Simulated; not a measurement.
# O2Na5SNi, r2SCAN: a self-consistent calculation at fixed positions

Program: an electronic-structure code (development build), plane waves with its own PAW datasets. The cell is strained, with displaced atoms. It was generated, and needn't be a real material.

## Input

Lengths are in Å, energies in eV and positions fractional. Keys for the starting density, mixing and convergence are left out.

```yaml
crystal:
  lattice:
    - [4.466472, -0.006401, -0.000903]
    - [-0.006401, 4.453011, 0.003768]
    - [-0.001604, 0.006695, 7.917331]
  atoms:
    - { symbol: O, position: [0.98178, 0.000314, 0.2117] }
    - { symbol: O, position: [0.001406, 0.013905, 0.775712] }
    - { symbol: Na, position: [0.997182, 0.496959, 0.250528] }
    - { symbol: Na, position: [0.485393, 0.004337, 0.244657] }
    - { symbol: Na, position: [0.999643, 0.496134, 0.73784] }
    - { symbol: Na, position: [0.499597, 0.004364, 0.723134] }
    - { symbol: S, position: [0.509469, 0.496908, 0.502007] }
    - { symbol: Na, position: [0.00356, 0.983897, 0.500324] }
    - { symbol: Ni, position: [0.999532, 0.982711, 0.000844] }
kpoints:
  mp_grid: { grid: [4, 4, 3], shift: [0.5, 0.5, 0.5] }
magnetization:
  spin_polarized: false
scf:
  occupations: { method: fermi_dirac }
  lower_state_search: "off"
hamiltonian:
  pseudopotentials: { kind: paw }
  xc: r2scan
basis:
  ecutwfc: 500
```

## Result

- Free energy: -15336.6814 eV per cell, -1704.0757 eV per atom (its zero depends on the PAW datasets)
- Energy extrapolated to zero smearing: -15336.5705 eV per cell
- Valence electrons: 81
- k-points at the start of the run: 24
- Spin: not polarised

Electrons near each atom are the smooth valence density's integral over a sphere (radii in Å: O 0.95, Na 1.40, S 1.32, Ni 1.38). The spheres may overlap, only waves up to 11 Å⁻¹ are summed, and the values aren't ionic charges.

| Atom | Electrons |
|---|---|
| O 1 | 5.79 |
| O 2 | 5.72 |
| Na 3 | 8.43 |
| Na 4 | 8.42 |
| Na 5 | 8.47 |
| Na 6 | 8.46 |
| S 7 | 5.31 |
| Na 8 | 8.43 |
| Ni 9 | 18.56 |

Long-wave Fourier components of the smooth valence density, as its integral over the cell times exp(-iG·r), in electrons:

| h k l | d, Å | Re | Im |
|---|---|---|---|
| 0 0 1 | 7.917 | 3.78 | -0.02 |
| 1 0 0 | 4.466 | 29.8 | 0.15 |
| 0 1 0 | 4.453 | 29.7 | 1.17 |
| 0 0 2 | 3.959 | -12.1 | -5.05 |
| 1 0 -1 | 3.891 | 14.0 | 0.01 |
| 1 0 1 | 3.889 | 14.2 | 0.14 |
| 0 1 1 | 3.884 | 13.8 | 0.85 |
| 0 1 -1 | 3.878 | 12.8 | 1.07 |
| 1 -1 0 | 3.158 | 5.65 | -2.47 |
| 1 1 0 | 3.149 | 5.62 | 1.33 |
| 1 0 -2 | 2.963 | 8.57 | -0.81 |
| 1 0 2 | 2.962 | 8.98 | 1.01 |
| 0 1 2 | 2.961 | 9.35 | 0.67 |
| 0 1 -2 | 2.956 | 9.27 | 5.59 |

This state isn't known to be the ground state.
